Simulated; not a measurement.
# Pt2Zn2, PBE: a self-consistent calculation at fixed positions

Program: an electronic-structure code (development build), plane waves with its own PAW datasets. The cell is strained, with displaced atoms. It was generated, and needn't be a real material.

## Input

Lengths are in Å, energies in eV and positions fractional. Keys for the starting density, mixing and convergence are left out.

```yaml
crystal:
  lattice:
    - [2.772585, -0.014544, -3.4314]
    - [-0.004346, 2.781878, 0.008321]
    - [2.745619, 0.005852, 3.409397]
  atoms:
    - { symbol: Pt, position: [0.004452, 0.990854, 0.007688] }
    - { symbol: Pt, position: [0.512444, 0.992707, 0.485014] }
    - { symbol: Zn, position: [0.016169, 0.478312, 0.493011] }
    - { symbol: Zn, position: [0.511282, 0.494507, 0.995122] }
kpoints:
  mp_grid: { grid: [4, 6, 4], shift: [0.0, 0.5, 0.5] }
magnetization:
  spin_polarized: false
scf:
  occupations: { method: fermi_dirac }
  lower_state_search: "off"
hamiltonian:
  pseudopotentials: { kind: paw }
  xc: pbe
basis:
  ecutwfc: 420
```

## Result

- Free energy: -31685.8614 eV per cell, -7921.4654 eV per atom (its zero depends on the PAW datasets)
- Energy extrapolated to zero smearing: -31685.8472 eV per cell
- Valence electrons: 60
- k-points at the start of the run: 48
- Spin: not polarised

Electrons near each atom are the smooth valence density's integral over a sphere (radii in Å: Pt 1.40, Zn 1.40). The spheres may overlap, only waves up to 11 Å⁻¹ are summed, and the values aren't ionic charges.

| Atom | Electrons |
|---|---|
| Pt 1 | 17.33 |
| Pt 2 | 17.34 |
| Zn 3 | 11.82 |
| Zn 4 | 11.82 |

Long-wave Fourier components of the smooth valence density, as its integral over the cell times exp(-iG·r), in electrons:

| h k l | d, Å | Re | Im |
|---|---|---|---|
| 1 0 0 | 4.312 | 0.01 | 0.40 |
| 0 0 1 | 4.278 | 0.05 | -2.11 |
| 1 0 -1 | 3.420 | 6.17 | 0.40 |
| 0 1 0 | 2.782 | 4.07 | -0.34 |
| 1 0 1 | 2.759 | 3.92 | 0.19 |
| 1 -1 0 | 2.344 | 0.20 | 1.25 |
| 0 1 1 | 2.334 | -0.02 | -0.23 |
| 0 1 -1 | 2.331 | -0.07 | 1.89 |
| 1 -1 -1 | 2.164 | 27.5 | -4.64 |
| 2 0 0 | 2.156 | 27.6 | -3.84 |
| 1 1 -1 | 2.152 | 27.7 | -0.86 |
| 0 0 2 | 2.139 | 27.5 | 1.64 |
| 2 0 -1 | 2.113 | 0.32 | 2.18 |
| 1 0 -2 | 2.102 | 0.17 | 1.92 |

This state isn't known to be the ground state.
